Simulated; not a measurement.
# Cu2Yb2As4, PBE: a self-consistent calculation at fixed positions

Program: an electronic-structure code (development build), plane waves with its own PAW datasets. The cell is a slab in vacuum. It was generated, and needn't be a real material.

## Input

Lengths are in Å, energies in eV and positions fractional. Keys for the starting density, mixing and convergence are left out.

```yaml
crystal:
  lattice:
    - [5.413853, 0.0, 0.0]
    - [-0.00287, -9.870943, 0.0]
    - [0.0, 0.0, 13.066105]
  atoms:
    - { symbol: Cu, position: [0.114135, 0.503437, 0.171617] }
    - { symbol: Cu, position: [0.626375, 0.499405, 0.160808] }
    - { symbol: Yb, position: [0.383655, 0.25297, 0.043438] }
    - { symbol: Yb, position: [0.897799, 0.766653, 0.065807] }
    - { symbol: As, position: [0.128064, 0.021271, 0.159053] }
    - { symbol: As, position: [0.61574, 0.995489, 0.155806] }
    - { symbol: As, position: [0.877074, 0.341412, 0.049083] }
    - { symbol: As, position: [0.375053, 0.663385, 0.055549] }
kpoints:
  mp_grid: { grid: [4, 2, 1], shift: [0.0, 0.5, 0.0] }
magnetization:
  spin_polarized: false
scf:
  occupations: { method: fermi_dirac }
  lower_state_search: "off"
hamiltonian:
  pseudopotentials: { kind: paw }
  xc: pbe
basis:
  ecutwfc: 420
```

## Result

- Free energy: -60262.8838 eV per cell, -7532.8605 eV per atom (its zero depends on the PAW datasets)
- Energy extrapolated to zero smearing: -60262.7384 eV per cell
- Valence electrons: 146
- k-points at the start of the run: 4
- Spin: not polarised

Electrons near each atom are the smooth valence density's integral over a sphere (radii in Å: Cu 1.40, Yb 1.40, As 1.40). The spheres may overlap, only waves up to 11 Å⁻¹ are summed, and the values aren't ionic charges.

| Atom | Electrons |
|---|---|
| Cu 1 | 18.24 |
| Cu 2 | 18.31 |
| Yb 3 | 21.98 |
| Yb 4 | 21.98 |
| As 5 | 13.78 |
| As 6 | 13.77 |
| As 7 | 13.96 |
| As 8 | 13.95 |

Long-wave Fourier components of the smooth valence density, as its integral over the cell times exp(-iG·r), in electrons:

| h k l | d, Å | Re | Im |
|---|---|---|---|
| 0 0 1 | 13.066 | 106 | -82.0 |
| 0 1 0 | 9.871 | -21.6 | -1.06 |
| 0 1 1 | 7.876 | -13.0 | 10.1 |
| 0 1 -1 | 7.876 | -17.8 | -13.6 |
| 0 0 2 | 6.533 | 26.4 | -99.9 |
| 0 1 2 | 5.448 | 1.09 | 9.44 |
| 0 1 -2 | 5.448 | -7.42 | -17.0 |
| 1 0 0 | 5.414 | 1.49 | -1.30 |
| 1 0 1 | 5.002 | 0.31 | -3.83 |
| 1 0 -1 | 5.002 | -0.79 | 1.86 |
| 0 2 0 | 4.936 | 7.90 | 2.02 |
| 1 -1 0 | 4.747 | 11.2 | -14.4 |
| 1 1 0 | 4.746 | -11.1 | 13.9 |
| 0 2 1 | 4.617 | -17.9 | -29.2 |

This state isn't known to be the ground state.
